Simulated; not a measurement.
# YCuNi, r2SCAN: a self-consistent calculation at fixed positions

Program: an electronic-structure code (development build), plane waves with its own PAW datasets. The cell is a known structure type with other elements put in, then strained and with its atoms displaced. It was generated, and needn't be a real material.

## Input

Lengths are in Å, energies in eV and positions fractional. Keys for the starting density, mixing and convergence are left out.

```yaml
crystal:
  lattice:
    - [0.062107, 2.818775, 2.802182]
    - [2.868359, 0.048081, 2.816208]
    - [2.923839, 2.888281, -0.007399]
  atoms:
    - { symbol: "Y", position: [0.48019, 0.471437, 0.521585] }
    - { symbol: Cu, position: [0.940315, 0.043161, 0.996994] }
    - { symbol: Ni, position: [0.251247, 0.268035, 0.242047] }
kpoints:
  mp_grid: { grid: [6, 6, 5], shift: [0.5, 0.0, 0.0] }
magnetization:
  spin_polarized: false
scf:
  occupations: { method: fermi_dirac }
  lower_state_search: "off"
hamiltonian:
  pseudopotentials: { kind: paw }
  xc: r2scan
basis:
  ecutwfc: 500
```

## Result

- Free energy: -16335.4049 eV per cell, -5445.1350 eV per atom (its zero depends on the PAW datasets)
- Energy extrapolated to zero smearing: -16335.3833 eV per cell
- Valence electrons: 48
- k-points at the start of the run: 90
- Spin: not polarised

Electrons near each atom are the smooth valence density's integral over a sphere (radii in Å: Y 1.40, Cu 1.40, Ni 1.38). The spheres may overlap, only waves up to 11 Å⁻¹ are summed, and the values aren't ionic charges.

| Atom | Electrons |
|---|---|
| Y 1 | 9.32 |
| Cu 2 | 18.92 |
| Ni 3 | 18.26 |

Long-wave Fourier components of the smooth valence density, as its integral over the cell times exp(-iG·r), in electrons:

| h k l | d, Å | Re | Im |
|---|---|---|---|
| 0 0 1 | 3.324 | 10.1 | -13.2 |
| 1 1 1 | 3.312 | 10.3 | 15.2 |
| 0 1 0 | 3.240 | 7.28 | -19.2 |
| 1 0 0 | 3.218 | 8.21 | -9.34 |
| 0 1 1 | 2.863 | 5.45 | -2.52 |
| 1 0 1 | 2.828 | 4.73 | 4.86 |
| 1 1 0 | 2.813 | 5.59 | 4.51 |
| 1 1 2 | 2.055 | 25.2 | 1.51 |
| 1 2 1 | 2.009 | 24.3 | -2.62 |
| 1 0 -1 | 2.004 | 23.9 | 4.10 |
| 0 1 -1 | 2.002 | 24.0 | -4.06 |
| 2 1 1 | 1.987 | 23.0 | 5.39 |
| 1 -1 0 | 1.972 | 22.0 | 7.70 |
| 0 1 2 | 1.742 | 7.86 | 7.08 |

This state isn't known to be the ground state.
